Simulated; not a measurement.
# Nb4Hf6Ga6, a composed functional: a self-consistent calculation at fixed positions

Program: an electronic-structure code (development build), plane waves with its own PAW datasets. The cell is a slab in vacuum. It was generated, and needn't be a real material.

## Input

Lengths are in Å, energies in eV and positions fractional. Keys for the starting density, mixing and convergence are left out.

```yaml
crystal:
  lattice:
    - [7.93812, 0.0, 0.0]
    - [3.975376, 7.055381, 0.0]
    - [0.0, 0.0, 14.354948]
  atoms:
    - { symbol: Nb, position: [0.344318, 0.36968, 0.234304] }
    - { symbol: Nb, position: [0.691685, 0.652269, 0.042075] }
    - { symbol: Nb, position: [0.678227, 0.678386, 0.236272] }
    - { symbol: Nb, position: [0.344521, 0.370025, 0.034433] }
    - { symbol: Hf, position: [0.268316, 0.754081, 0.345914] }
    - { symbol: Hf, position: [0.263507, 0.995946, 0.143663] }
    - { symbol: Hf, position: [0.068585, 0.248585, 0.356606] }
    - { symbol: Hf, position: [0.811535, 0.1887, 0.133004] }
    - { symbol: Hf, position: [0.757523, 0.008191, 0.347716] }
    - { symbol: Hf, position: [0.99448, 0.743821, 0.149823] }
    - { symbol: Ga, position: [0.654404, 0.403899, 0.33798] }
    - { symbol: Ga, position: [0.597152, 0.02153, 0.132496] }
    - { symbol: Ga, position: [0.033901, 0.655121, 0.339309] }
    - { symbol: Ga, position: [0.398798, 0.624551, 0.170699] }
    - { symbol: Ga, position: [0.404185, 0.022306, 0.322171] }
    - { symbol: Ga, position: [0.024242, 0.362367, 0.152233] }
kpoints:
  mp_grid: { grid: [3, 3, 1], shift: [0.0, 0.5, 0.0] }
magnetization:
  spin_polarized: false
scf:
  occupations: { method: fermi_dirac }
  lower_state_search: "off"
hamiltonian:
  pseudopotentials: { kind: paw }
  xc: { exchange: rpbe, correlation: vwn5 }
basis:
  ecutwfc: 420
```

## Result

- Free energy: -136263.3640 eV per cell, -8516.4603 eV per atom (its zero depends on the PAW datasets)
- Energy extrapolated to zero smearing: -136263.0367 eV per cell
- Valence electrons: 286
- k-points at the start of the run: 5
- Spin: not polarised

Electrons near each atom are the smooth valence density's integral over a sphere (radii in Å: Nb 1.40, Hf 1.40, Ga 1.40). The spheres may overlap, only waves up to 11 Å⁻¹ are summed, and the values aren't ionic charges.

| Atom | Electrons |
|---|---|
| Nb 1 | 11.25 |
| Nb 2 | 11.10 |
| Nb 3 | 11.25 |
| Nb 4 | 11.07 |
| Hf 5 | 23.91 |
| Hf 6 | 23.89 |
| Hf 7 | 23.81 |
| Hf 8 | 23.80 |
| Hf 9 | 23.75 |
| Hf 10 | 23.83 |
| Ga 11 | 12.06 |
| Ga 12 | 12.24 |
| Ga 13 | 12.43 |
| Ga 14 | 12.43 |
| Ga 15 | 12.42 |
| Ga 16 | 12.26 |

Long-wave Fourier components of the smooth valence density, as its integral over the cell times exp(-iG·r), in electrons:

| h k l | d, Å | Re | Im |
|---|---|---|---|
| 0 0 1 | 14.355 | 32.6 | -216 |
| 0 0 2 | 7.178 | -69.7 | -19.1 |
| 0 1 0 | 7.055 | 20.3 | 3.32 |
| 1 1 0 | 6.921 | 8.36 | 2.48 |
| 1 0 0 | 6.916 | 16.5 | -10.1 |
| 0 1 1 | 6.332 | 0.06 | -20.7 |
| 0 1 -1 | 6.332 | -11.2 | 19.0 |
| 1 1 1 | 6.234 | -6.78 | -7.75 |
| 1 1 -1 | 6.234 | -9.10 | 11.1 |
| 1 0 1 | 6.231 | -17.5 | -8.57 |
| 1 0 -1 | 6.231 | 3.01 | 21.8 |
| 0 1 2 | 5.032 | -7.87 | -12.1 |
| 0 1 -2 | 5.032 | -7.77 | -7.99 |
| 1 1 2 | 4.982 | -6.22 | 4.10 |

This state isn't known to be the ground state.
